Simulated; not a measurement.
# NiSe2, PBE with spin-orbit coupling: a self-consistent calculation at fixed positions

Program: an electronic-structure code (development build), plane waves with its own PAW datasets. The cell is a known structure type with other elements put in, at an estimated volume. It was generated, and needn't be a real material.

## Input

Lengths are in Å, energies in eV and positions fractional. Keys for the starting density, mixing and convergence are left out.

```yaml
crystal:
  lattice:
    - [1.805866, 3.127848, 0.0]
    - [-1.805866, 3.127848, 0.0]
    - [0.0, 0.0, 4.955023]
  atoms:
    - { symbol: Ni, position: [0.0, 0.0, 0.0] }
    - { symbol: Se, position: [0.33333, 0.33334, 0.25] }
    - { symbol: Se, position: [0.66667, 0.66666, 0.75] }
kpoints:
  mp_grid: { grid: [6, 6, 4], shift: [0.0, 0.0, 0.0] }
magnetization:
  noncollinear: true
  spin_orbit: true
scf:
  occupations: { method: fermi_dirac }
hamiltonian:
  pseudopotentials: { kind: paw_fr }
  xc: pbe
basis:
  ecutwfc: 420
```

## Result

- Free energy: -16779.3567 eV per cell, -5593.1189 eV per atom (its zero depends on the PAW datasets)
- Energy extrapolated to zero smearing: -16779.3299 eV per cell
- Valence electrons: 50
- k-points at the start of the run: 24
- Spin: spinor wavefunctions, with every site's spin moment under 0.01 μB

Electrons near each atom are the smooth valence density's integral over a sphere (radii in Å: Ni 1.38, Se 1.40). The spheres may overlap, only waves up to 11 Å⁻¹ are summed, and the values aren't ionic charges.

| Atom | Electrons |
|---|---|
| Ni 1 | 17.89 |
| Se 2 | 14.98 |
| Se 3 | 14.98 |

Long-wave Fourier components of the smooth valence density, as the integral over the cell of the density times exp(-iG·r), in electrons:

| h k l | d, Å | Re | Im |
|---|---|---|---|
| 0 0 1 | 4.955 | 16.0 | 0.00 |
| 0 1 0 | 3.128 | 2.75 | 0.00 |
| 1 0 0 | 3.128 | 2.75 | 0.00 |
| 1 1 0 | 3.128 | 2.75 | 0.00 |
| 0 1 1 | 2.645 | -4.50 | 0.00 |
| 0 1 -1 | 2.645 | 29.9 | 0.00 |
| 1 0 1 | 2.645 | -4.50 | 0.00 |
| 1 0 -1 | 2.645 | 29.9 | 0.00 |
| 1 1 1 | 2.645 | 29.9 | 0.00 |
| 1 1 -1 | 2.645 | -4.50 | 0.00 |
| 0 0 2 | 2.478 | -6.67 | 0.00 |
| 0 1 2 | 1.942 | 17.7 | 0.00 |
| 0 1 -2 | 1.942 | 17.7 | 0.00 |
| 1 0 2 | 1.942 | 17.7 | 0.00 |

This state isn't known to be the ground state.
